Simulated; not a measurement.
# Pu2S2, PBE: a self-consistent calculation at fixed positions

Program: an electronic-structure code (development build), plane waves with its own PAW datasets. The cell matches entry 1537639 of the Crystallography Open Database, at 1.005 times its volume per atom.

## Input

Lengths are in Å, energies in eV and positions fractional. Keys for the starting density, mixing and convergence are left out.

```yaml
crystal:
  lattice:
    - [2.76919067, 2.76919067, 5.53838133]
    - [-2.76919067, 2.76919067, 0.0]
    - [2.76919067, 2.76919067, 0.0]
  atoms:
    - { symbol: Pu, position: [0.0, 0.0, 0.0] }
    - { symbol: Pu, position: [0.5, 0.5, 0.0] }
    - { symbol: S, position: [0.0, 0.5, 0.5] }
    - { symbol: S, position: [0.5, 0.0, 0.5] }
kpoints:
  mp_grid: { grid: [3, 5, 6], shift: [0.0, 0.0, 0.0] }
magnetization:
  spin_polarized: true
scf:
  occupations: { method: fermi_dirac }
hamiltonian:
  pseudopotentials: { kind: paw }
  xc: pbe
basis:
  ecutwfc: 420
```

## Result

- Free energy: -31955.0890 eV per cell, -7988.7722 eV per atom (its zero depends on the PAW datasets)
- Energy extrapolated to zero smearing: -31954.9061 eV per cell
- Valence electrons: 44
- k-points at the start of the run: 46 (the crystal's symmetry wasn't imposed)
- Spin: collinear
- Total spin moment of the cell: about 11.2 μB

Electrons near each atom are the smooth valence density's integral over a sphere (radii in Å: Pu 1.40, S 1.32). The spheres may overlap, only waves up to 11 Å⁻¹ are summed, and the values aren't ionic charges. The spin moments are the program's own, from other spheres that don't overlap.

| Atom | Electrons | Spin moment, μB |
|---|---|---|
| Pu 1 | 13.39 | 4.89 |
| Pu 2 | 13.39 | 4.89 |
| S 3 | 5.59 | -0.05 |
| S 4 | 5.59 | -0.05 |

Long-wave Fourier components of the smooth valence density, as the integral over the cell of the density times exp(-iG·r), in electrons:

| h k l | d, Å | Re | Im |
|---|---|---|---|
| 0 0 1 | 3.198 | 10.3 | 0.00 |
| 1 1 0 | 3.198 | 10.3 | 0.00 |
| 1 -1 0 | 3.198 | 10.3 | 0.00 |
| 2 0 1 | 3.198 | 10.3 | 0.00 |
| 1 1 1 | 2.769 | 18.0 | 0.00 |
| 1 -1 1 | 2.769 | 18.0 | 0.00 |
| 2 0 0 | 2.769 | 18.0 | 0.00 |
| 0 2 0 | 1.958 | 8.12 | 0.00 |
| 2 0 2 | 1.958 | 8.12 | 0.00 |
| 1 1 -1 | 1.958 | 8.11 | 0.00 |
| 1 -1 -1 | 1.958 | 8.11 | 0.00 |
| 3 1 1 | 1.958 | 8.11 | 0.00 |
| 3 -1 1 | 1.958 | 8.11 | 0.00 |
| 0 2 1 | 1.670 | 3.59 | 0.00 |

This state isn't known to be the ground state. An open f shell has many self-consistent states, and a run often ends in a higher one.
